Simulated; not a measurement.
# MgGaNi2, a composed functional: a self-consistent calculation at fixed positions

Program: an electronic-structure code (development build), plane waves with its own PAW datasets. The cell is a known structure type with other elements put in, then strained and with its atoms displaced. It was generated, and needn't be a real material.

## Input

Lengths are in Å, energies in eV and positions fractional. Keys for the starting density, mixing and convergence are left out.

```yaml
crystal:
  lattice:
    - [-7.3e-05, 2.969082, 2.969342]
    - [2.967539, 0.001348, 2.96792]
    - [2.966852, 2.966975, 0.002035]
  atoms:
    - { symbol: Mg, position: [0.52306, 0.522501, 0.528693] }
    - { symbol: Ga, position: [0.95094, 0.901946, 0.066414] }
    - { symbol: Ni, position: [0.279321, 0.241287, 0.237805] }
    - { symbol: Ni, position: [0.70708, 0.75209, 0.783413] }
kpoints:
  mp_grid: { grid: [5, 5, 5], shift: [0.0, 0.0, 0.0] }
magnetization:
  spin_polarized: false
scf:
  occupations: { method: fermi_dirac }
  lower_state_search: "off"
hamiltonian:
  pseudopotentials: { kind: paw }
  xc:
    exchange: { pbe: { weight: 1.0, kappa: 1.179, mu: 0.2114 } }
    correlation: pbesol
basis:
  ecutwfc: 420
```

## Result

- Free energy: -17403.9296 eV per cell, -4350.9824 eV per atom (its zero depends on the PAW datasets)
- Energy extrapolated to zero smearing: -17403.8822 eV per cell
- Valence electrons: 59
- k-points at the start of the run: 63
- Spin: not polarised

Electrons near each atom are the smooth valence density's integral over a sphere (radii in Å: Mg 1.40, Ga 1.40, Ni 1.38). The spheres may overlap, only waves up to 11 Å⁻¹ are summed, and the values aren't ionic charges.

| Atom | Electrons |
|---|---|
| Mg 1 | 9.57 |
| Ga 2 | 12.50 |
| Ni 3 | 17.82 |
| Ni 4 | 17.79 |

Long-wave Fourier components of the smooth valence density, as its integral over the cell times exp(-iG·r), in electrons:

| h k l | d, Å | Re | Im |
|---|---|---|---|
| 1 0 0 | 3.428 | -4.75 | 3.78 |
| 1 1 1 | 3.428 | 3.22 | 8.14 |
| 0 1 0 | 3.426 | 1.44 | 6.72 |
| 0 0 1 | 3.425 | 5.61 | -2.87 |
| 1 1 0 | 2.968 | -14.4 | 3.56 |
| 1 0 1 | 2.967 | -11.3 | -2.63 |
| 0 1 1 | 2.967 | -11.1 | 0.76 |
| 2 1 1 | 2.099 | 30.7 | 2.64 |
| 1 2 1 | 2.099 | 29.7 | 3.46 |
| 1 -1 0 | 2.099 | 33.7 | -1.72 |
| 1 0 -1 | 2.098 | 31.4 | 7.17 |
| 1 1 2 | 2.098 | 33.4 | -4.41 |
| 0 1 -1 | 2.097 | 31.1 | 8.26 |
| 2 2 1 | 1.790 | -7.63 | 9.62 |

This state isn't known to be the ground state.
